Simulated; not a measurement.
# La3Br3Ga, PBE: a self-consistent calculation at fixed positions

Program: an electronic-structure code (development build), plane waves with its own PAW datasets. The cell is strained, with displaced atoms. It was generated, and needn't be a real material.

## Input

Lengths are in Å, energies in eV and positions fractional. Keys for the starting density, mixing and convergence are left out.

```yaml
crystal:
  lattice:
    - [5.960991, -0.104618, 0.009767]
    - [-0.104618, 5.931765, -0.072115]
    - [0.009767, -0.072115, 6.028293]
  atoms:
    - { symbol: La, position: [0.492118, 0.504454, 0.984037] }
    - { symbol: La, position: [0.984767, 0.494088, 0.495534] }
    - { symbol: La, position: [0.508877, 0.995823, 0.499332] }
    - { symbol: Br, position: [0.512629, 0.000861, 0.995793] }
    - { symbol: Br, position: [0.001992, 0.498843, 0.00983] }
    - { symbol: Br, position: [0.984384, 0.99495, 0.49431] }
    - { symbol: Ga, position: [0.490592, 0.514159, 0.508419] }
kpoints:
  mp_grid: { grid: [3, 3, 3], shift: [0.0, 0.0, 0.0] }
magnetization:
  spin_polarized: false
scf:
  occupations: { method: tetrahedron }
  lower_state_search: "off"
hamiltonian:
  pseudopotentials: { kind: paw }
  xc: pbe
basis:
  ecutwfc: 420
```

## Result

- Free energy: -30892.3369 eV per cell, -4413.1910 eV per atom (its zero depends on the PAW datasets)
- Valence electrons: 67
- k-points at the start of the run: 14
- Spin: not polarised

Electrons near each atom are the smooth valence density's integral over a sphere (radii in Å: La 1.40, Br 1.40, Ga 1.40). The spheres may overlap, only waves up to 11 Å⁻¹ are summed, and the values aren't ionic charges.

| Atom | Electrons |
|---|---|
| La 1 | 8.27 |
| La 2 | 8.27 |
| La 3 | 8.28 |
| Br 4 | 6.20 |
| Br 5 | 6.20 |
| Br 6 | 6.21 |
| Ga 7 | 12.23 |

Long-wave Fourier components of the smooth valence density, as its integral over the cell times exp(-iG·r), in electrons:

| h k l | d, Å | Re | Im |
|---|---|---|---|
| 0 0 1 | 6.027 | -14.6 | 0.80 |
| 1 0 0 | 5.958 | -14.5 | 1.07 |
| 0 1 0 | 5.928 | -14.5 | 1.31 |
| 1 -1 0 | 4.278 | -0.08 | 2.99 |
| 0 1 -1 | 4.278 | 0.08 | -0.10 |
| 1 0 1 | 4.243 | 0.23 | -2.72 |
| 1 0 -1 | 4.232 | 0.08 | 1.13 |
| 0 1 1 | 4.176 | 0.12 | -1.71 |
| 1 1 0 | 4.130 | 0.30 | 0.16 |
| 1 -1 1 | 3.521 | -5.71 | 0.10 |
| 1 -1 -1 | 3.457 | -5.48 | -2.27 |
| 1 1 -1 | 3.431 | -5.68 | -0.43 |
| 1 1 1 | 3.384 | -5.68 | 1.90 |
| 0 0 2 | 3.014 | 29.7 | 0.03 |

This state isn't known to be the ground state.
